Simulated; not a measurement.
# EuGeSe4Ho2, PBE: a self-consistent calculation at fixed positions

Program: an electronic-structure code (development build), plane waves with its own PAW datasets. The cell is a known structure type with other elements put in, then strained and with its atoms displaced. It was generated, and needn't be a real material.

## Input

Lengths are in Å, energies in eV and positions fractional. Keys for the starting density, mixing and convergence are left out.

```yaml
crystal:
  lattice:
    - [-3.622522, 3.590899, 4.215377]
    - [3.550101, -3.605668, 4.16635]
    - [3.569368, 3.552514, -4.227937]
  atoms:
    - { symbol: Eu, position: [0.978571, 0.989967, 0.986601] }
    - { symbol: Ge, position: [0.480759, 0.494273, 0.974748] }
    - { symbol: Se, position: [0.457935, 0.461304, 0.589355] }
    - { symbol: Se, position: [0.539086, 0.135282, 0.994891] }
    - { symbol: Se, position: [0.855109, 0.857595, 0.373475] }
    - { symbol: Se, position: [0.139882, 0.530071, 0.007394] }
    - { symbol: Ho, position: [0.770747, 0.24621, 0.526117] }
    - { symbol: Ho, position: [0.261746, 0.764564, 0.519439] }
kpoints:
  mp_grid: { grid: [4, 4, 4], shift: [0.5, 0.5, 0.5] }
magnetization:
  spin_polarized: false
scf:
  occupations: { method: fermi_dirac }
  lower_state_search: "off"
hamiltonian:
  pseudopotentials: { kind: paw }
  xc: pbe
basis:
  ecutwfc: 420
```

## Result

- Free energy: -57572.7999 eV per cell, -7196.6000 eV per atom (its zero depends on the PAW datasets)
- Energy extrapolated to zero smearing: -57571.6866 eV per cell
- Valence electrons: 137
- k-points at the start of the run: 32
- Spin: not polarised

Electrons near each atom are the smooth valence density's integral over a sphere (radii in Å: Eu 1.40, Ge 1.40, Se 1.40, Ho 1.40). The spheres may overlap, only waves up to 11 Å⁻¹ are summed, and the values aren't ionic charges.

| Atom | Electrons |
|---|---|
| Eu 1 | 14.68 |
| Ge 2 | 13.06 |
| Se 3 | 15.20 |
| Se 4 | 15.20 |
| Se 5 | 15.23 |
| Se 6 | 15.26 |
| Ho 7 | 19.17 |
| Ho 8 | 19.20 |

Long-wave Fourier components of the smooth valence density, as its integral over the cell times exp(-iG·r), in electrons:

| h k l | d, Å | Re | Im |
|---|---|---|---|
| 1 0 -1 | 5.472 | -7.21 | 3.34 |
| 0 1 -1 | 5.446 | -10.4 | 0.72 |
| 1 0 0 | 5.426 | -7.08 | 0.34 |
| 0 1 0 | 5.380 | -5.74 | 0.03 |
| 1 -1 0 | 5.080 | -4.00 | 5.83 |
| 0 0 1 | 5.005 | -3.29 | 5.30 |
| 1 1 -1 | 4.190 | -35.0 | 1.59 |
| 1 -1 1 | 3.571 | 13.0 | -3.75 |
| 1 -1 -1 | 3.559 | 13.0 | 3.92 |
| 2 0 -1 | 3.248 | 46.0 | -36.2 |
| 1 1 -2 | 3.236 | 48.0 | 36.9 |
| 0 2 -1 | 3.217 | 45.5 | -32.7 |
| 1 1 0 | 3.190 | 44.6 | 36.3 |
| 2 -1 -1 | 3.007 | 8.80 | 21.9 |

This state isn't known to be the ground state.
